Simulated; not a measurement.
# Zn4B2S10, a composed functional: a self-consistent calculation at fixed positions

Program: an electronic-structure code (development build), plane waves with its own PAW datasets. The cell is a known structure type with other elements put in, at an estimated volume. It was generated, and needn't be a real material.

## Input

Lengths are in Å, energies in eV and positions fractional. Keys for the starting density, mixing and convergence are left out.

```yaml
crystal:
  lattice:
    - [0.0, 0.0, 6.026719]
    - [4.905449, -6.358574, 3.01336]
    - [4.905449, 6.358574, -3.01336]
  atoms:
    - { symbol: Zn, position: [0.88, 0.36644, 0.04784] }
    - { symbol: Zn, position: [0.1986, 0.63356, 0.95216] }
    - { symbol: Zn, position: [0.88, 0.95216, 0.63356] }
    - { symbol: Zn, position: [0.1986, 0.04784, 0.36644] }
    - { symbol: B, position: [0.3859, 0.145, 0.855] }
    - { symbol: B, position: [0.6759, 0.855, 0.145] }
    - { symbol: S, position: [0.1972, 0.3681, 0.9553] }
    - { symbol: S, position: [0.61, 0.6319, 0.0447] }
    - { symbol: S, position: [0.1972, 0.0447, 0.6319] }
    - { symbol: S, position: [0.61, 0.9553, 0.3681] }
    - { symbol: S, position: [0.6832, 0.163, 0.837] }
    - { symbol: S, position: [0.0092, 0.837, 0.163] }
    - { symbol: S, position: [0.0, 0.3141, 0.3141] }
    - { symbol: S, position: [0.0, 0.6859, 0.6859] }
    - { symbol: S, position: [0.44, 0.0, 0.0] }
    - { symbol: S, position: [0.528, 0.5, 0.5] }
kpoints:
  mp_grid: { grid: [4, 3, 3], shift: [0.0, 0.0, 0.0] }
magnetization:
  spin_polarized: false
scf:
  occupations: { method: methfessel_paxton, width: 0.139 }
  lower_state_search: "off"
hamiltonian:
  pseudopotentials: { kind: paw }
  xc: { exchange: { pbe: 0.18, rpw86: 0.82 }, correlation: lda }
basis:
  ecutwfc: 420
```

## Result

- Free energy: -23137.5894 eV per cell, -1446.0993 eV per atom (its zero depends on the PAW datasets)
- Energy extrapolated to zero smearing: -23137.5854 eV per cell
- Valence electrons: 114
- k-points at the start of the run: 14
- Spin: not polarised

Electrons near each atom are the smooth valence density's integral over a sphere (radii in Å: Zn 1.40, B 1.15, S 1.32). The spheres may overlap, only waves up to 11 Å⁻¹ are summed, and the values aren't ionic charges.

| Atom | Electrons |
|---|---|
| Zn 1 | 11.47 |
| Zn 2 | 11.47 |
| Zn 3 | 11.47 |
| Zn 4 | 11.47 |
| B 5 | 3.19 |
| B 6 | 3.19 |
| S 7 | 5.48 |
| S 8 | 5.48 |
| S 9 | 5.48 |
| S 10 | 5.48 |
| S 11 | 5.49 |
| S 12 | 5.49 |
| S 13 | 5.14 |
| S 14 | 5.14 |
| S 15 | 5.47 |
| S 16 | 4.70 |

Long-wave Fourier components of the smooth valence density, as its integral over the cell times exp(-iG·r), in electrons:

| h k l | d, Å | Re | Im |
|---|---|---|---|
| 0 0 1 | 7.768 | 13.9 | 0.00 |
| 0 1 0 | 7.768 | 13.9 | 0.00 |
| 0 1 -1 | 6.359 | -20.9 | 0.00 |
| 1 1 -1 | 5.446 | 18.2 | -4.75 |
| 1 0 0 | 5.446 | 18.2 | -4.75 |
| 1 0 -1 | 5.135 | 0.47 | -2.25 |
| 1 1 0 | 5.135 | 0.47 | -2.25 |
| 0 1 1 | 4.905 | -27.0 | 0.00 |
| 1 2 -1 | 3.995 | -2.45 | -0.11 |
| 1 0 1 | 3.995 | -2.45 | -0.11 |
| 1 1 -2 | 3.995 | -2.45 | -0.11 |
| 1 -1 0 | 3.995 | -2.45 | -0.11 |
| 0 2 -1 | 3.891 | -28.8 | 0.00 |
| 0 1 -2 | 3.891 | -28.8 | 0.00 |

This state isn't known to be the ground state.
